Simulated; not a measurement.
# Ge2O9Na2Ta2, a composed functional: a self-consistent calculation at fixed positions

Program: an electronic-structure code (development build), plane waves with its own PAW datasets. The cell is a crystal's, with a point defect. It was generated, and needn't be a real material.

## Input

Lengths are in Å, energies in eV and positions fractional. Keys for the starting density, mixing and convergence are left out.

```yaml
crystal:
  lattice:
    - [3.466489, 4.508079, 0.003539]
    - [3.479537, -4.518095, -0.002634]
    - [3.155194, -0.0092, -6.806011]
  atoms:
    - { symbol: Ge, position: [0.283433, 0.661994, 0.751523] }
    - { symbol: Ge, position: [0.679372, 0.321758, 0.270829] }
    - { symbol: O, position: [0.302197, 0.894941, 0.900788] }
    - { symbol: O, position: [0.105195, 0.719718, 0.615305] }
    - { symbol: O, position: [0.672626, 0.088218, 0.112492] }
    - { symbol: O, position: [0.880179, 0.322918, 0.395894] }
    - { symbol: Na, position: [0.3027, 0.70564, 0.227699] }
    - { symbol: Na, position: [0.671433, 0.352823, 0.73837] }
    - { symbol: O, position: [0.950852, 0.085015, 0.730834] }
    - { symbol: Ta, position: [0.998974, 0.021942, 0.998665] }
    - { symbol: Ta, position: [0.025577, 0.001864, 0.503001] }
    - { symbol: O, position: [0.627708, 0.740169, 0.603874] }
    - { symbol: O, position: [0.241472, 0.369255, 0.923768] }
    - { symbol: O, position: [0.376387, 0.250951, 0.42287] }
    - { symbol: O, position: [0.74886, 0.612857, 0.09518] }
kpoints:
  mp_grid: { grid: [4, 4, 3], shift: [0.5, 0.0, 0.5] }
magnetization:
  spin_polarized: false
scf:
  occupations: { method: gaussian, width: 0.0114 }
  lower_state_search: "off"
hamiltonian:
  pseudopotentials: { kind: paw }
  xc: { exchange: { b88: 0.52, rpbe: 0.48 }, correlation: pbe }
basis:
  ecutwfc: 420
```

## Result

- Free energy: -36623.0494 eV per cell, -2441.5366 eV per atom (its zero depends on the PAW datasets)
- Energy extrapolated to zero smearing: -36623.0493 eV per cell
- Valence electrons: 126
- k-points at the start of the run: 24
- Spin: not polarised

Electrons near each atom are the smooth valence density's integral over a sphere (radii in Å: Ge 1.40, O 0.95, Na 1.40, Ta 1.40). The spheres may overlap, only waves up to 11 Å⁻¹ are summed, and the values aren't ionic charges.

| Atom | Electrons |
|---|---|
| Ge 1 | 14.70 |
| Ge 2 | 15.24 |
| O 3 | 5.67 |
| O 4 | 5.98 |
| O 5 | 5.68 |
| O 6 | 5.83 |
| Na 7 | 8.29 |
| Na 8 | 8.30 |
| O 9 | 5.79 |
| Ta 10 | 11.31 |
| Ta 11 | 11.76 |
| O 12 | 5.68 |
| O 13 | 5.81 |
| O 14 | 5.86 |
| O 15 | 5.76 |

Long-wave Fourier components of the smooth valence density, as its integral over the cell times exp(-iG·r), in electrons:

| h k l | d, Å | Re | Im |
|---|---|---|---|
| 0 0 1 | 6.806 | -1.21 | 6.13 |
| 0 1 0 | 5.172 | 3.35 | -3.03 |
| 1 0 0 | 5.162 | 7.33 | -0.89 |
| 0 1 1 | 5.043 | -13.1 | 4.48 |
| 1 0 1 | 5.028 | 15.1 | 4.58 |
| 1 -1 0 | 4.513 | -6.11 | -2.06 |
| 1 -1 -1 | 3.764 | 8.73 | -1.03 |
| 1 -1 1 | 3.759 | -10.3 | 11.8 |
| 0 1 -1 | 3.567 | 17.2 | 0.61 |
| 1 0 -1 | 3.565 | -18.6 | -9.12 |
| 1 1 1 | 3.469 | -4.06 | 5.66 |
| 0 1 2 | 3.442 | 44.6 | -3.73 |
| 1 0 2 | 3.435 | 33.8 | -3.76 |
| 0 0 2 | 3.403 | -11.1 | -3.10 |

This state isn't known to be the ground state.
